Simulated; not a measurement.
# Ir2Ge2Ba, PBEsol: a self-consistent calculation at fixed positions

Program: an electronic-structure code (development build), plane waves with its own PAW datasets. The cell is a known structure type with other elements put in, at an estimated volume. It was generated, and needn't be a real material.

## Input

Lengths are in Å, energies in eV and positions fractional. Keys for the starting density, mixing and convergence are left out.

```yaml
crystal:
  lattice:
    - [0.0, 4.251477, 0.0]
    - [4.251477, 0.0, 0.0]
    - [2.125739, 2.125739, -6.162211]
  atoms:
    - { symbol: Ir, position: [0.75, 0.25, 0.5] }
    - { symbol: Ir, position: [0.25, 0.75, 0.5] }
    - { symbol: Ge, position: [0.375, 0.375, 0.25] }
    - { symbol: Ge, position: [0.625, 0.625, 0.75] }
    - { symbol: Ba, position: [0.0, 0.0, 0.0] }
kpoints:
  mp_grid: { grid: [5, 5, 3], shift: [0.0, 0.0, 0.0] }
magnetization:
  spin_polarized: false
scf:
  occupations: { method: tetrahedron }
  lower_state_search: "off"
hamiltonian:
  pseudopotentials: { kind: paw }
  xc: pbesol
basis:
  ecutwfc: 420
```

## Result

- Free energy: -37969.6659 eV per cell, -7593.9332 eV per atom (its zero depends on the PAW datasets)
- Valence electrons: 72
- k-points at the start of the run: 24
- Spin: not polarised

Electrons near each atom are the smooth valence density's integral over a sphere (radii in Å: Ir 1.40, Ge 1.40, Ba 1.40). The spheres may overlap, only waves up to 11 Å⁻¹ are summed, and the values aren't ionic charges.

| Atom | Electrons |
|---|---|
| Ir 1 | 15.84 |
| Ir 2 | 15.84 |
| Ge 3 | 13.02 |
| Ge 4 | 13.02 |
| Ba 5 | 7.33 |

Long-wave Fourier components of the smooth valence density, as the integral over the cell of the density times exp(-iG·r), in electrons:

| h k l | d, Å | Re | Im |
|---|---|---|---|
| 0 0 1 | 6.162 | -22.4 | 0.00 |
| 0 1 1 | 4.019 | -10.5 | 0.00 |
| 1 0 0 | 4.019 | -10.5 | 0.00 |
| 1 0 1 | 4.019 | -10.5 | 0.00 |
| 0 1 0 | 4.019 | -10.5 | 0.00 |
| 0 0 2 | 3.081 | 4.10 | 0.00 |
| 1 1 1 | 3.006 | 2.90 | 0.00 |
| 1 -1 0 | 3.006 | 2.90 | 0.00 |
| 0 1 2 | 2.954 | 16.7 | 0.00 |
| 0 1 -1 | 2.954 | 16.8 | 0.00 |
| 1 0 2 | 2.954 | 16.7 | 0.00 |
| 1 0 -1 | 2.954 | 16.8 | 0.00 |
| 1 -1 -1 | 2.702 | 20.5 | 0.00 |
| 1 1 0 | 2.702 | 20.5 | 0.00 |

This state isn't known to be the ground state.
